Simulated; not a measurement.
# Rh2, PBE: a self-consistent calculation at fixed positions

Program: an electronic-structure code (development build), plane waves with its own PAW datasets. The system is an isolated atom, molecule or cluster in a periodic box.

## Input

Lengths are in Å, energies in eV and positions fractional. Keys for the starting density, mixing and convergence are left out.

```yaml
crystal:
  lattice:
    - [8.452453, 0.0, 0.0]
    - [0.0, 11.767927, 0.0]
    - [0.0, 0.0, 6.180836]
  atoms:
    - { symbol: Rh, position: [0.895919, 0.712838, 0.791587] }
    - { symbol: Rh, position: [0.94175, 0.908124, 0.654206] }
kpoints:
  mp_grid: { grid: [1, 1, 1], shift: [0.0, 0.0, 0.0] }
magnetization:
  spin_polarized: false
scf:
  occupations: { method: fermi_dirac }
  lower_state_search: "off"
hamiltonian:
  pseudopotentials: { kind: paw }
  xc: pbe
basis:
  ecutwfc: 420
```

## Result

- Free energy: -12796.7570 eV per cell, -6398.3785 eV per atom (its zero depends on the PAW datasets)
- Energy extrapolated to zero smearing: -12796.4005 eV per cell
- Valence electrons: 34
- k-points at the start of the run: 1
- Spin: not polarised

Electrons near each atom are the smooth valence density's integral over a sphere (radii in Å: Rh 1.40). The spheres may overlap, only waves up to 11 Å⁻¹ are summed, and the values aren't ionic charges.

| Atom | Electrons |
|---|---|
| Rh 1 | 15.75 |
| Rh 2 | 15.75 |

Long-wave Fourier components of the smooth valence density, as its integral over the cell times exp(-iG·r), in electrons:

| h k l | d, Å | Re | Im |
|---|---|---|---|
| 0 1 0 | 11.768 | 10.0 | 25.0 |
| 1 0 0 | 8.453 | 27.4 | 15.3 |
| 1 1 0 | 6.865 | -2.91 | 22.3 |
| 1 -1 0 | 6.865 | 21.3 | -17.3 |
| 0 0 1 | 6.181 | -4.62 | 26.8 |
| 0 2 0 | 5.884 | -7.52 | 7.14 |
| 0 1 1 | 5.472 | -27.9 | 5.93 |
| 0 1 -1 | 5.472 | 12.6 | -7.76 |
| 1 0 1 | 4.989 | -17.0 | 21.0 |
| 1 0 -1 | 4.989 | 7.90 | -22.3 |
| 1 2 0 | 4.829 | -5.71 | 1.46 |
| 1 -2 0 | 4.829 | -3.95 | -12.7 |
| 1 1 1 | 4.593 | -24.7 | -7.65 |
| 1 1 -1 | 4.593 | 10.4 | -0.42 |

This state isn't known to be the ground state.
